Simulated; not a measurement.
# Au, PBE0 with spin-orbit coupling: a self-consistent calculation at fixed positions

Program: an electronic-structure code (development build), plane waves with its own PAW datasets. The cell is a known structure type with other elements put in, at an estimated volume. It was generated, and needn't be a real material.

## Input

Lengths are in Å, energies in eV and positions fractional. Keys for the starting density, mixing and convergence are left out.

```yaml
crystal:
  lattice:
    - [0.0, 2.03229, 2.03229]
    - [2.03229, 0.0, 2.03229]
    - [2.03229, 2.03229, 0.0]
  atoms:
    - { symbol: Au, position: [0.0, 0.0, 0.0] }
kpoints:
  mp_grid: { grid: [5, 5, 5], shift: [0, 0, 0] }
magnetization:
  noncollinear: true
  spin_orbit: true
scf:
  occupations: { method: fermi_dirac, width: 0.0288 }
hamiltonian:
  pseudopotentials: { kind: paw_fr }
  xc: pbe0
basis:
  ecutwfc: 420
```

## Result

The hybrid ran on the mesh above. Its free energy and density were then corrected to a 8×8×8 mesh, by adding the change that a PBE run showed between the two meshes.

- Free energy: -13162.7359 eV per cell, -13162.7359 eV per atom (its zero depends on the PAW datasets)
- Valence electrons: 19
- k-points at the start of the run: 10
- Spin: spinor wavefunctions, with every site's spin moment under 0.01 μB

Electrons near each atom are the smooth valence density's integral over a sphere (radii in Å: Au 1.40). The spheres may overlap, only waves up to 11 Å⁻¹ are summed, and the values aren't ionic charges.

| Atom | Electrons |
|---|---|
| Au 1 | 17.90 |

Long-wave Fourier components of the smooth valence density, as its integral over the cell times exp(-iG·r), in electrons:

| h k l | d, Å | Re | Im |
|---|---|---|---|
| 0 0 1 | 2.347 | 8.97 | 0.00 |
| 0 1 0 | 2.347 | 8.97 | 0.00 |
| 1 0 0 | 2.347 | 8.97 | 0.00 |
| 1 1 1 | 2.347 | 8.97 | 0.00 |
| 0 1 1 | 2.032 | 7.26 | 0.00 |
| 1 0 1 | 2.032 | 7.26 | 0.00 |
| 1 1 0 | 2.032 | 7.26 | 0.00 |
| 0 1 -1 | 1.437 | 3.34 | 0.00 |
| 1 0 -1 | 1.437 | 3.34 | 0.00 |
| 1 1 2 | 1.437 | 3.34 | 0.00 |
| 1 2 1 | 1.437 | 3.34 | 0.00 |
| 1 -1 0 | 1.437 | 3.34 | 0.00 |
| 2 1 1 | 1.437 | 3.34 | 0.00 |
| 0 1 2 | 1.226 | 1.85 | 0.00 |

This state isn't known to be the ground state.
